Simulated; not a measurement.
# Y2Ir4, a composed functional: a self-consistent calculation at fixed positions

Program: an electronic-structure code (development build), plane waves with its own PAW datasets. The cell is strained, with displaced atoms. It was generated, and needn't be a real material.

## Input

Lengths are in Å, energies in eV and positions fractional. Keys for the starting density, mixing and convergence are left out.

```yaml
crystal:
  lattice:
    - [-0.007349, 3.689216, 3.676044]
    - [3.713829, -0.026448, 3.695144]
    - [3.720964, 3.715451, -0.033584]
  atoms:
    - { symbol: "Y", position: [0.033258, 0.000158, 0.958744], spin: 0.0 }
    - { symbol: "Y", position: [0.291082, 0.226879, 0.191784], spin: 0.0 }
    - { symbol: Ir, position: [0.645645, 0.591818, 0.645557], spin: 1.0 }
    - { symbol: Ir, position: [0.096857, 0.613072, 0.609839], spin: 1.0 }
    - { symbol: Ir, position: [0.615061, 0.689971, 0.069304], spin: 1.0 }
    - { symbol: Ir, position: [0.588304, 0.131822, 0.653543], spin: 1.0 }
kpoints:
  mp_grid: { grid: [3, 3, 3], shift: [0, 0, 0] }
magnetization:
  spin_polarized: true
scf:
  occupations: { method: fermi_dirac, width: 0.0471 }
hamiltonian:
  pseudopotentials: { kind: paw }
  xc:
    exchange: pbe
    correlation: pbe
    exx: [{ coeff: 0.323, omega: 0.54 }, { coeff: 0.128 }]
basis:
  ecutwfc: 420
```

## Result

The hybrid ran on the mesh above. Its free energy and density were then corrected to a 4×4×4 mesh, by adding the change that a PBE run showed between the two meshes.

- Free energy: -55450.2551 eV per cell, -9241.7092 eV per atom (its zero depends on the PAW datasets)
- Valence electrons: 90
- k-points at the start of the run: 14
- Spin: collinear
- Total spin moment of the cell: about -0.1 μB

Electrons near each atom are the smooth valence density's integral over a sphere (radii in Å: Y 1.40, Ir 1.40). The spheres may overlap, only waves up to 11 Å⁻¹ are summed, and the values aren't ionic charges. The spin moments are the program's own, from other spheres that don't overlap.

| Atom | Electrons | Spin moment, μB |
|---|---|---|
| Y 1 | 9.10 | 0.00 |
| Y 2 | 9.14 | 0.00 |
| Ir 3 | 16.51 | -0.04 |
| Ir 4 | 16.45 | -0.04 |
| Ir 5 | 16.60 | 0.01 |
| Ir 6 | 16.59 | 0.00 |

Long-wave Fourier components of the smooth valence density, as its integral over the cell times exp(-iG·r), in electrons:

| h k l | d, Å | Re | Im |
|---|---|---|---|
| 0 0 1 | 4.313 | -3.78 | 18.8 |
| 0 1 0 | 4.302 | -8.32 | 10.8 |
| 1 0 0 | 4.273 | -12.8 | 9.58 |
| 1 1 1 | 4.261 | -8.62 | -14.0 |
| 0 1 1 | 3.721 | 6.95 | -1.64 |
| 1 0 1 | 3.715 | -10.4 | -1.40 |
| 1 1 0 | 3.702 | -8.39 | -0.44 |
| 0 1 -1 | 2.641 | 10.4 | 5.41 |
| 1 0 -1 | 2.630 | 7.04 | 0.56 |
| 1 -1 0 | 2.629 | 7.18 | -4.88 |
| 1 1 2 | 2.629 | 7.39 | 4.71 |
| 1 2 1 | 2.619 | 6.93 | 0.98 |
| 2 1 1 | 2.604 | 9.54 | -0.90 |
| 1 0 2 | 2.249 | 10.9 | 11.8 |

This state isn't known to be the ground state.
